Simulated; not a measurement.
# Hg2O4K4, a composed functional: a self-consistent calculation at fixed positions

Program: an electronic-structure code (development build), plane waves with its own PAW datasets. The cell is a slab in vacuum. It was generated, and needn't be a real material.

## Input

Lengths are in Å, energies in eV and positions fractional. Keys for the starting density, mixing and convergence are left out.

```yaml
crystal:
  lattice:
    - [7.44775, 0.0, 0.0]
    - [-1.054825, -3.739827, 0.0]
    - [0.0, 0.0, 19.001994]
  atoms:
    - { symbol: Hg, position: [0.910172, 0.934194, 0.102882] }
    - { symbol: Hg, position: [0.747485, 0.847718, 0.29594] }
    - { symbol: O, position: [0.654699, 0.822442, 0.067122] }
    - { symbol: O, position: [0.525149, 0.772499, 0.272183] }
    - { symbol: O, position: [0.193427, 0.103269, 0.134187] }
    - { symbol: O, position: [0.003418, 0.016618, 0.32116] }
    - { symbol: K, position: [0.310106, 0.651095, 0.034624] }
    - { symbol: K, position: [0.180603, 0.583173, 0.233344] }
    - { symbol: K, position: [0.537291, 0.273908, 0.166791] }
    - { symbol: K, position: [0.382879, 0.220217, 0.358331] }
kpoints:
  mp_grid: { grid: [3, 5, 1], shift: [0.0, 0.5, 0.0] }
magnetization:
  spin_polarized: false
scf:
  occupations: { method: fermi_dirac, width: 0.0138 }
  lower_state_search: "off"
hamiltonian:
  pseudopotentials: { kind: paw }
  xc: { exchange: { b88: 0.14, rpbe: 0.86 }, correlation: pbe }
basis:
  ecutwfc: 420
```

## Result

- Free energy: -36105.7755 eV per cell, -3610.5776 eV per atom (its zero depends on the PAW datasets)
- Energy extrapolated to zero smearing: -36105.7755 eV per cell
- Valence electrons: 100
- k-points at the start of the run: 8
- Spin: not polarised

Electrons near each atom are the smooth valence density's integral over a sphere (radii in Å: Hg 1.40, O 0.95, K 1.40). The spheres may overlap, only waves up to 11 Å⁻¹ are summed, and the values aren't ionic charges.

| Atom | Electrons |
|---|---|
| Hg 1 | 18.76 |
| Hg 2 | 19.72 |
| O 3 | 5.57 |
| O 4 | 5.97 |
| O 5 | 5.55 |
| O 6 | 5.62 |
| K 7 | 7.85 |
| K 8 | 7.90 |
| K 9 | 7.90 |
| K 10 | 7.85 |

Long-wave Fourier components of the smooth valence density, as its integral over the cell times exp(-iG·r), in electrons:

| h k l | d, Å | Re | Im |
|---|---|---|---|
| 0 0 1 | 19.002 | 24.6 | -74.3 |
| 0 0 2 | 9.501 | -23.4 | -16.3 |
| 1 0 0 | 7.168 | 1.12 | 10.4 |
| 1 0 1 | 6.707 | 16.5 | -0.67 |
| 1 0 -1 | 6.707 | -4.65 | 0.20 |
| 0 0 3 | 6.334 | 15.2 | -8.22 |
| 1 0 2 | 5.722 | 2.28 | -17.3 |
| 1 0 -2 | 5.722 | 3.59 | 1.06 |
| 0 0 4 | 4.750 | -8.83 | -35.6 |
| 1 0 3 | 4.746 | -7.02 | -1.90 |
| 1 0 -3 | 4.746 | -3.36 | 14.9 |
| 1 0 4 | 3.960 | 8.70 | -7.40 |
| 1 0 -4 | 3.960 | -28.3 | 4.54 |
| 0 0 5 | 3.800 | -31.1 | -0.72 |

This state isn't known to be the ground state.
